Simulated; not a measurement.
# YbBi2Mg2, a composed functional: a self-consistent calculation at fixed positions

Program: an electronic-structure code (development build), plane waves with its own PAW datasets. The cell matches entry 4326720 of the Crystallography Open Database, at 0.990 times its volume per atom.

## Input

Lengths are in Å, energies in eV and positions fractional. Keys for the starting density, mixing and convergence are left out.

```yaml
crystal:
  lattice:
    - [2.354774, 4.078586, 0.0]
    - [-2.354774, 4.078586, 0.0]
    - [0.0, 0.0, 7.619009]
  atoms:
    - { symbol: Yb, position: [0.0, 0.0, 0.0] }
    - { symbol: Bi, position: [0.6667, 0.6666, 0.24119] }
    - { symbol: Bi, position: [0.3333, 0.3334, 0.75881] }
    - { symbol: Mg, position: [0.6667, 0.6666, 0.6308] }
    - { symbol: Mg, position: [0.3333, 0.3334, 0.3692] }
kpoints:
  mp_grid: { grid: [5, 5, 3], shift: [0.0, 0.0, 0.0] }
magnetization:
  spin_polarized: false
scf:
  occupations: { method: fermi_dirac, width: 0.0981 }
  lower_state_search: "off"
hamiltonian:
  pseudopotentials: { kind: paw }
  xc: { exchange: { b88: 0.48, rpbe: 0.52 }, correlation: pbe }
basis:
  ecutwfc: 420
```

## Result

- Free energy: -42524.8108 eV per cell, -8504.9622 eV per atom (its zero depends on the PAW datasets)
- Energy extrapolated to zero smearing: -42524.7727 eV per cell
- Valence electrons: 74
- k-points at the start of the run: 24
- Spin: not polarised

Electrons near each atom are the smooth valence density's integral over a sphere (radii in Å: Yb 1.40, Bi 1.40, Mg 1.40). The spheres may overlap, only waves up to 11 Å⁻¹ are summed, and the values aren't ionic charges.

| Atom | Electrons |
|---|---|
| Yb 1 | 21.99 |
| Bi 2 | 13.08 |
| Bi 3 | 13.08 |
| Mg 4 | 8.88 |
| Mg 5 | 8.88 |

Long-wave Fourier components of the smooth valence density, as its integral over the cell times exp(-iG·r), in electrons:

| h k l | d, Å | Re | Im |
|---|---|---|---|
| 0 0 1 | 7.619 | 11.1 | 0.00 |
| 0 1 0 | 4.079 | 0.63 | 0.00 |
| 1 0 0 | 4.079 | 0.65 | 0.00 |
| 1 1 0 | 4.079 | 0.65 | 0.00 |
| 0 0 2 | 3.809 | -2.35 | 0.00 |
| 0 1 1 | 3.596 | 29.5 | 0.00 |
| 0 1 -1 | 3.596 | 16.0 | 0.00 |
| 1 0 1 | 3.596 | 29.5 | 0.00 |
| 1 0 -1 | 3.596 | 16.0 | 0.00 |
| 1 1 1 | 3.596 | 16.0 | 0.00 |
| 1 1 -1 | 3.596 | 29.5 | 0.00 |
| 0 1 2 | 2.784 | 36.6 | 0.00 |
| 0 1 -2 | 2.784 | 10.3 | 0.00 |
| 1 0 2 | 2.784 | 36.6 | 0.00 |

This state isn't known to be the ground state.
